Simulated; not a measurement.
# Fe2Ti2O6, PBE +U: a self-consistent calculation at fixed positions

Program: an electronic-structure code (development build), plane waves with its own PAW datasets. The cell matches entry 1011033 of the Crystallography Open Database, at 1.006 times its volume per atom.

## Input

Lengths are in Å, energies in eV and positions fractional. Keys for the starting density, mixing and convergence are left out.

```yaml
crystal:
  lattice:
    - [5.53146899, 0.0, 0.0]
    - [3.18614618, 4.52168529, 0.0]
    - [3.18614618, 1.65260653, 4.20885667]
  atoms:
    - { symbol: Fe, position: [0.358, 0.358, 0.358] }
    - { symbol: Fe, position: [0.642, 0.642, 0.642] }
    - { symbol: Ti, position: [0.142, 0.142, 0.142] }
    - { symbol: Ti, position: [0.858, 0.858, 0.858] }
    - { symbol: O, position: [0.555, 0.945, 0.25] }
    - { symbol: O, position: [0.25, 0.555, 0.945] }
    - { symbol: O, position: [0.945, 0.25, 0.555] }
    - { symbol: O, position: [0.445, 0.055, 0.75] }
    - { symbol: O, position: [0.75, 0.445, 0.055] }
    - { symbol: O, position: [0.055, 0.75, 0.445] }
  symmetry: { detect: false, time_reversal: true }
kpoints:
  mp_grid: { grid: [4, 4, 4], shift: [0.5, 0.5, 0.5] }
magnetization:
  spin_polarized: true
scf:
  occupations: { method: fermi_dirac, width: 0.0168 }
  lower_state_search: "off"
hamiltonian:
  pseudopotentials: { kind: paw }
  xc: pbe
  hubbard:
    projectors: all-electron-ortho-atomic
    sites:
      - { species: Fe, l: d, u: 2.12, j: 0.74 }
      - { species: Ti, l: d, u: 2.89, j: 0.84 }
basis:
  ecutwfc: 420
```

## Result

- Free energy: -17366.7334 eV per cell, -1736.6733 eV per atom (its zero depends on the PAW datasets)
- Energy extrapolated to zero smearing: -17366.7334 eV per cell
- Valence electrons: 92
- k-points at the start of the run: 32
- Spin: collinear
- Total spin moment of the cell: about -8.0 μB

Electrons near each atom are the smooth valence density's integral over a sphere (radii in Å: Fe 1.40, Ti 1.40, O 0.95). The spheres may overlap, only waves up to 11 Å⁻¹ are summed, and the values aren't ionic charges. The spin moments are the program's own, from other spheres that don't overlap.

| Atom | Electrons | Spin moment, μB |
|---|---|---|
| Fe 1 | 15.86 | -3.25 |
| Fe 2 | 15.86 | -3.24 |
| Ti 3 | 11.44 | -0.08 |
| Ti 4 | 11.44 | -0.08 |
| O 5 | 5.74 | -0.06 |
| O 6 | 5.74 | -0.08 |
| O 7 | 5.74 | -0.07 |
| O 8 | 5.74 | -0.08 |
| O 9 | 5.74 | -0.06 |
| O 10 | 5.74 | -0.07 |

Long-wave Fourier components of the smooth valence density, as its integral over the cell times exp(-iG·r), in electrons:

| h k l | d, Å | Re | Im |
|---|---|---|---|
| 1 1 1 | 4.685 | 7.59 | 0.00 |
| 1 0 0 | 4.209 | -5.35 | 0.00 |
| 0 1 0 | 4.209 | -5.37 | 0.02 |
| 0 0 1 | 4.209 | -5.36 | -0.02 |
| 0 1 1 | 3.736 | -12.0 | -0.01 |
| 1 0 1 | 3.736 | -12.1 | 0.06 |
| 1 1 0 | 3.736 | -12.0 | -0.05 |
| 1 2 1 | 2.748 | -29.0 | 0.06 |
| 2 1 1 | 2.748 | -29.0 | -0.02 |
| 1 1 2 | 2.748 | -29.0 | -0.04 |
| 1 -1 0 | 2.547 | 21.3 | 0.00 |
| 1 0 -1 | 2.547 | 21.3 | -0.01 |
| 0 1 -1 | 2.547 | 21.4 | -0.01 |
| 1 2 2 | 2.371 | 1.93 | -0.03 |

This state isn't known to be the ground state.
